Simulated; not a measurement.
# I6Cs2Pt, PBE: a self-consistent calculation at fixed positions

Program: an electronic-structure code (development build), plane waves with its own PAW datasets. The cell is strained, with displaced atoms. It was generated, and needn't be a real material.

## Input

Lengths are in Å, energies in eV and positions fractional. Keys for the starting density, mixing and convergence are left out.

```yaml
crystal:
  lattice:
    - [-0.068187, 5.754107, 5.731547]
    - [5.574457, 0.029266, 5.634094]
    - [5.646448, 5.728644, -0.042724]
  atoms:
    - { symbol: I, position: [0.245754, 0.249128, 0.743058] }
    - { symbol: I, position: [0.765214, 0.751005, 0.237033] }
    - { symbol: I, position: [0.746824, 0.241501, 0.241818] }
    - { symbol: I, position: [0.232809, 0.752241, 0.762501] }
    - { symbol: I, position: [0.235988, 0.759038, 0.246937] }
    - { symbol: I, position: [0.756738, 0.23654, 0.747442] }
    - { symbol: Cs, position: [0.250795, 0.253892, 0.256753] }
    - { symbol: Cs, position: [0.747796, 0.74292, 0.757994] }
    - { symbol: Pt, position: [0.017063, 0.989259, 0.984268] }
kpoints:
  mp_grid: { grid: [3, 3, 3], shift: [0.0, 0.5, 0.0] }
magnetization:
  spin_polarized: false
scf:
  occupations: { method: fermi_dirac }
  lower_state_search: "off"
hamiltonian:
  pseudopotentials: { kind: paw }
  xc: pbe
basis:
  ecutwfc: 420
```

## Result

- Free energy: -68949.0862 eV per cell, -7661.0096 eV per atom (its zero depends on the PAW datasets)
- Energy extrapolated to zero smearing: -68949.0634 eV per cell
- Valence electrons: 138
- k-points at the start of the run: 14
- Spin: not polarised

Electrons near each atom are the smooth valence density's integral over a sphere (radii in Å: I 1.40, Cs 1.40, Pt 1.40). The spheres may overlap, only waves up to 11 Å⁻¹ are summed, and the values aren't ionic charges.

| Atom | Electrons |
|---|---|
| I 1 | 15.07 |
| I 2 | 15.06 |
| I 3 | 15.05 |
| I 4 | 15.11 |
| I 5 | 15.06 |
| I 6 | 15.05 |
| Cs 7 | 6.69 |
| Cs 8 | 6.69 |
| Pt 9 | 16.81 |

Long-wave Fourier components of the smooth valence density, as the integral over the cell of the density times exp(-iG·r), in electrons:

| h k l | d, Å | Re | Im |
|---|---|---|---|
| 1 0 0 | 6.646 | 21.0 | -1.60 |
| 0 0 1 | 6.607 | 18.6 | 1.56 |
| 1 1 1 | 6.539 | 19.5 | 1.06 |
| 0 1 0 | 6.495 | 18.8 | 1.08 |
| 1 0 1 | 5.726 | 31.5 | 1.50 |
| 1 1 0 | 5.703 | 31.4 | 3.68 |
| 0 1 1 | 5.643 | 31.2 | 5.53 |
| 1 0 -1 | 4.062 | -2.31 | -1.66 |
| 2 1 1 | 4.060 | -2.36 | 0.65 |
| 0 1 -1 | 4.022 | -2.37 | 2.59 |
| 1 1 2 | 4.021 | -2.47 | 0.41 |
| 1 -1 0 | 4.018 | -2.37 | -4.55 |
| 1 2 1 | 3.963 | -2.53 | 0.26 |
| 2 1 0 | 3.469 | 12.1 | -1.29 |

This state isn't known to be the ground state.
